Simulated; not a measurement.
# As2Ag6Se6, a composed functional: a self-consistent calculation at fixed positions

Program: an electronic-structure code (development build), plane waves with its own PAW datasets. The cell matches entry 8103405 of the Crystallography Open Database, at 1.015 times its volume per atom.

## Input

Lengths are in Å, energies in eV and positions fractional. Keys for the starting density, mixing and convergence are left out.

```yaml
crystal:
  lattice:
    - [5.67794715, 3.27816397, 2.93437153]
    - [-5.67794715, 3.27816397, 2.93437153]
    - [0.0, -6.55632794, 2.93437153]
  atoms:
    - { symbol: As, position: [0.0, 0.0, 0.0] }
    - { symbol: As, position: [0.5, 0.5, 0.5] }
    - { symbol: Ag, position: [0.4789, 0.2835, 0.9216] }
    - { symbol: Ag, position: [0.9216, 0.4789, 0.2835] }
    - { symbol: Ag, position: [0.2835, 0.9216, 0.4789] }
    - { symbol: Ag, position: [0.4216, 0.7835, 0.9789] }
    - { symbol: Ag, position: [0.7835, 0.9789, 0.4216] }
    - { symbol: Ag, position: [0.9789, 0.4216, 0.7835] }
    - { symbol: Se, position: [0.5819, 0.2462, 0.2717] }
    - { symbol: Se, position: [0.2717, 0.5819, 0.2462] }
    - { symbol: Se, position: [0.2462, 0.2717, 0.5819] }
    - { symbol: Se, position: [0.7717, 0.7462, 0.0819] }
    - { symbol: Se, position: [0.7462, 0.0819, 0.7717] }
    - { symbol: Se, position: [0.0819, 0.7717, 0.7462] }
kpoints:
  mp_grid: { grid: [3, 3, 3], shift: [0.0, 0.0, 0.0] }
magnetization:
  spin_polarized: false
scf:
  occupations: { method: gaussian, width: 0.0101 }
  lower_state_search: "off"
hamiltonian:
  pseudopotentials: { kind: paw }
  xc: { exchange: r2scan, correlation: pbesol }
basis:
  ecutwfc: 500
```

## Result

- Free energy: -88321.4724 eV per cell, -6308.6766 eV per atom (its zero depends on the PAW datasets)
- Energy extrapolated to zero smearing: -88321.4724 eV per cell
- Valence electrons: 240
- k-points at the start of the run: 6
- Spin: not polarised

Electrons near each atom are the smooth valence density's integral over a sphere (radii in Å: As 1.40, Ag 1.40, Se 1.40). The spheres may overlap, only waves up to 11 Å⁻¹ are summed, and the values aren't ionic charges.

| Atom | Electrons |
|---|---|
| As 1 | 13.95 |
| As 2 | 13.95 |
| Ag 3 | 18.02 |
| Ag 4 | 18.02 |
| Ag 5 | 18.02 |
| Ag 6 | 18.02 |
| Ag 7 | 18.02 |
| Ag 8 | 18.02 |
| Se 9 | 15.13 |
| Se 10 | 15.13 |
| Se 11 | 15.13 |
| Se 12 | 15.13 |
| Se 13 | 15.13 |
| Se 14 | 15.13 |

Long-wave Fourier components of the smooth valence density, as the integral over the cell of the density times exp(-iG·r), in electrons:

| h k l | d, Å | Re | Im |
|---|---|---|---|
| 0 1 -1 | 5.678 | -12.6 | 0.00 |
| 1 -1 0 | 5.678 | -12.6 | 0.00 |
| 1 0 -1 | 5.678 | -12.6 | 0.00 |
| 0 1 1 | 4.018 | 11.6 | 28.9 |
| 1 0 1 | 4.018 | 11.6 | 28.9 |
| 1 1 0 | 4.018 | 11.6 | 28.9 |
| 0 2 -1 | 3.424 | -28.0 | 12.7 |
| 0 1 -2 | 3.424 | 28.0 | 12.7 |
| 1 -2 0 | 3.424 | 28.0 | 12.7 |
| 1 0 -2 | 3.424 | -28.0 | -12.7 |
| 2 0 -1 | 3.424 | 28.0 | -12.7 |
| 2 -1 0 | 3.424 | -28.0 | 12.7 |
| 0 2 0 | 3.280 | 3.90 | 25.9 |
| 0 0 2 | 3.280 | 3.90 | 25.9 |

This state isn't known to be the ground state.
